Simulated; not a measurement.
# LaBi, PBE: a self-consistent calculation at fixed positions

Program: an electronic-structure code (development build), plane waves with its own PAW datasets. The cell matches entry 9008657 of the Crystallography Open Database, at 1.042 times its volume per atom.

## Input

Lengths are in Å, energies in eV and positions fractional. Keys for the starting density, mixing and convergence are left out.

```yaml
crystal:
  lattice:
    - [0.0, 3.327301, 3.327301]
    - [3.327301, 0.0, 3.327301]
    - [3.327301, 3.327301, 0.0]
  atoms:
    - { symbol: La, position: [0.0, 0.0, 0.0] }
    - { symbol: Bi, position: [0.5, 0.5, 0.5] }
kpoints:
  mp_grid: { grid: [5, 5, 5], shift: [0.0, 0.0, 0.0] }
magnetization:
  spin_polarized: false
scf:
  occupations: { method: fermi_dirac }
  lower_state_search: "off"
hamiltonian:
  pseudopotentials: { kind: paw }
  xc: pbe
basis:
  ecutwfc: 420
```

## Result

- Free energy: -18648.7683 eV per cell, -9324.3842 eV per atom (its zero depends on the PAW datasets)
- Energy extrapolated to zero smearing: -18648.7600 eV per cell
- Valence electrons: 26
- k-points at the start of the run: 10
- Spin: not polarised

Electrons near each atom are the smooth valence density's integral over a sphere (radii in Å: La 1.40, Bi 1.40). The spheres may overlap, only waves up to 11 Å⁻¹ are summed, and the values aren't ionic charges.

| Atom | Electrons |
|---|---|
| La 1 | 8.15 |
| Bi 2 | 13.03 |

Long-wave Fourier components of the smooth valence density, as its integral over the cell times exp(-iG·r), in electrons:

| h k l | d, Å | Re | Im |
|---|---|---|---|
| 0 1 0 | 3.842 | -4.37 | 0.00 |
| 1 0 0 | 3.842 | -4.37 | 0.00 |
| 0 0 1 | 3.842 | -4.37 | 0.00 |
| 1 1 1 | 3.842 | -4.37 | 0.00 |
| 0 1 1 | 3.327 | 13.5 | 0.00 |
| 1 0 1 | 3.327 | 13.5 | 0.00 |
| 1 1 0 | 3.327 | 13.5 | 0.00 |
| 0 1 -1 | 2.353 | 8.11 | 0.00 |
| 1 0 -1 | 2.353 | 8.11 | 0.00 |
| 1 -1 0 | 2.353 | 8.11 | 0.00 |
| 1 2 1 | 2.353 | 8.11 | 0.00 |
| 2 1 1 | 2.353 | 8.11 | 0.00 |
| 1 1 2 | 2.353 | 8.11 | 0.00 |
| 0 2 1 | 2.006 | -2.81 | 0.00 |

This state isn't known to be the ground state.
